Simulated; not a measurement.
# Ir4Lu4Ge4, PBE with spin-orbit coupling: a self-consistent calculation at fixed positions

Program: an electronic-structure code (development build), plane waves with its own PAW datasets. The cell is strained, with displaced atoms. It was generated, and needn't be a real material.

## Input

Lengths are in Å, energies in eV and positions fractional. Keys for the starting density, mixing and convergence are left out.

```yaml
crystal:
  lattice:
    - [6.481221, 0.009517, -0.001244]
    - [0.005985, 4.098322, -0.017113]
    - [-0.001405, -0.030726, 7.267968]
  atoms:
    - { symbol: Ir, position: [0.326792, 0.274759, 0.466623] }
    - { symbol: Ir, position: [0.153277, 0.758721, 0.957265] }
    - { symbol: Ir, position: [0.846724, 0.2628, 0.060547] }
    - { symbol: Ir, position: [0.67022, 0.792725, 0.56171] }
    - { symbol: Lu, position: [0.98241, 0.281476, 0.657472] }
    - { symbol: Lu, position: [0.505573, 0.74948, 0.21879] }
    - { symbol: Lu, position: [0.514114, 0.262913, 0.809025] }
    - { symbol: Lu, position: [0.026377, 0.736339, 0.303649] }
    - { symbol: Ge, position: [0.208001, 0.26484, 0.118985] }
    - { symbol: Ge, position: [0.302676, 0.723599, 0.606482] }
    - { symbol: Ge, position: [0.68383, 0.259448, 0.377187] }
    - { symbol: Ge, position: [0.752729, 0.758472, 0.865033] }
kpoints:
  mp_grid: { grid: [3, 5, 3], shift: [0.5, 0.5, 0.5] }
magnetization:
  noncollinear: true
  spin_orbit: true
scf:
  occupations: { method: gaussian, width: 0.0877 }
hamiltonian:
  pseudopotentials: { kind: paw_fr }
  xc: pbe
basis:
  ecutwfc: 420
```

## Result

- Free energy: -124052.7484 eV per cell, -10337.7290 eV per atom (its zero depends on the PAW datasets)
- Energy extrapolated to zero smearing: -124052.7392 eV per cell
- Valence electrons: 224
- k-points at the start of the run: 23
- Spin: spinor wavefunctions, with every site's spin moment under 0.01 μB

Electrons near each atom are the smooth valence density's integral over a sphere (radii in Å: Ir 1.40, Lu 1.40, Ge 1.40). The spheres may overlap, only waves up to 11 Å⁻¹ are summed, and the values aren't ionic charges.

| Atom | Electrons |
|---|---|
| Ir 1 | 16.70 |
| Ir 2 | 16.21 |
| Ir 3 | 16.23 |
| Ir 4 | 16.54 |
| Lu 5 | 23.17 |
| Lu 6 | 23.26 |
| Lu 7 | 23.30 |
| Lu 8 | 23.27 |
| Ge 9 | 13.79 |
| Ge 10 | 14.07 |
| Ge 11 | 13.83 |
| Ge 12 | 13.70 |

Long-wave Fourier components of the smooth valence density, as its integral over the cell times exp(-iG·r), in electrons:

| h k l | d, Å | Re | Im |
|---|---|---|---|
| 0 0 1 | 7.268 | -8.97 | -2.72 |
| 1 0 0 | 6.481 | -3.09 | 1.49 |
| 1 0 -1 | 4.838 | 14.1 | 5.57 |
| 1 0 1 | 4.836 | -2.60 | -2.54 |
| 0 1 0 | 4.098 | -9.27 | 0.02 |
| 0 0 2 | 3.634 | -14.2 | -5.35 |
| 0 1 -1 | 3.583 | -24.2 | 1.19 |
| 0 1 1 | 3.557 | 28.5 | 0.36 |
| 1 1 0 | 3.468 | 0.06 | 3.60 |
| 1 -1 0 | 3.459 | -7.80 | 6.96 |
| 2 0 0 | 3.241 | 17.0 | -12.6 |
| 1 0 -2 | 3.170 | 24.0 | 6.08 |
| 1 0 2 | 3.169 | -5.00 | -20.6 |
| 1 1 -1 | 3.139 | 9.12 | 3.20 |

This state isn't known to be the ground state.
